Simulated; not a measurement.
# Bi4Se3, r2SCAN0: a self-consistent calculation at fixed positions

Program: an electronic-structure code (development build), plane waves with its own PAW datasets. The cell matches entry 9011943 of the Crystallography Open Database, at 0.987 times its volume per atom.

## Input

Lengths are in Å, energies in eV and positions fractional. Keys for the starting density, mixing and convergence are left out.

```yaml
crystal:
  lattice:
    - [4.252018, 0.0, 0.0]
    - [-2.126009, 3.682357, 0.0]
    - [-2.126009, 1.227449, 13.27718]
  atoms:
    - { symbol: Bi, position: [0.1445, 0.8555, 0.4335] }
    - { symbol: Bi, position: [0.8555, 0.1445, 0.5665] }
    - { symbol: Bi, position: [0.287, 0.713, 0.861] }
    - { symbol: Bi, position: [0.713, 0.287, 0.139] }
    - { symbol: Se, position: [0.417, 0.583, 0.251] }
    - { symbol: Se, position: [0.583, 0.417, 0.749] }
    - { symbol: Se, position: [0.0, 0.0, 0.0] }
kpoints:
  mp_grid: { grid: [3, 3, 1], shift: [0, 0, 0] }
magnetization:
  spin_polarized: false
scf:
  occupations: { method: gaussian, width: 0.1858 }
hamiltonian:
  pseudopotentials: { kind: paw }
  xc: r2scan0
basis:
  ecutwfc: 500
```

## Result

The hybrid ran on the mesh above. Its free energy and density were then corrected to a 5×5×2 mesh, by adding the change that an r2SCAN run showed between the two meshes.

- Free energy: -66068.2068 eV per cell, -9438.3153 eV per atom (its zero depends on the PAW datasets)
- Valence electrons: 108
- k-points at the start of the run: 4
- Spin: not polarised

Electrons near each atom are the smooth valence density's integral over a sphere (radii in Å: Bi 1.40, Se 1.40). The spheres may overlap, only waves up to 11 Å⁻¹ are summed, and the values aren't ionic charges.

| Atom | Electrons |
|---|---|
| Bi 1 | 12.81 |
| Bi 2 | 12.81 |
| Bi 3 | 12.61 |
| Bi 4 | 12.61 |
| Se 5 | 14.97 |
| Se 6 | 14.97 |
| Se 7 | 15.03 |

Long-wave Fourier components of the smooth valence density, as its integral over the cell times exp(-iG·r), in electrons:

| h k l | d, Å | Re | Im |
|---|---|---|---|
| 0 0 1 | 13.277 | 7.52 | 0.00 |
| 0 0 2 | 6.639 | -1.72 | 0.00 |
| 0 0 3 | 4.426 | -11.6 | 0.00 |
| 0 1 0 | 3.667 | -1.56 | 0.00 |
| 1 0 0 | 3.667 | -1.56 | 0.00 |
| 1 -1 -1 | 3.667 | -1.56 | 0.00 |
| 1 -1 0 | 3.621 | 3.13 | 0.00 |
| 0 1 1 | 3.621 | 3.13 | 0.00 |
| 1 0 -1 | 3.621 | 3.13 | 0.00 |
| 0 1 -1 | 3.454 | -5.14 | 0.00 |
| 1 0 1 | 3.454 | -5.14 | 0.00 |
| 1 -1 -2 | 3.454 | -5.14 | 0.00 |
| 0 1 2 | 3.342 | 12.7 | 0.00 |
| 1 0 -2 | 3.342 | 12.7 | 0.00 |

This state isn't known to be the ground state.
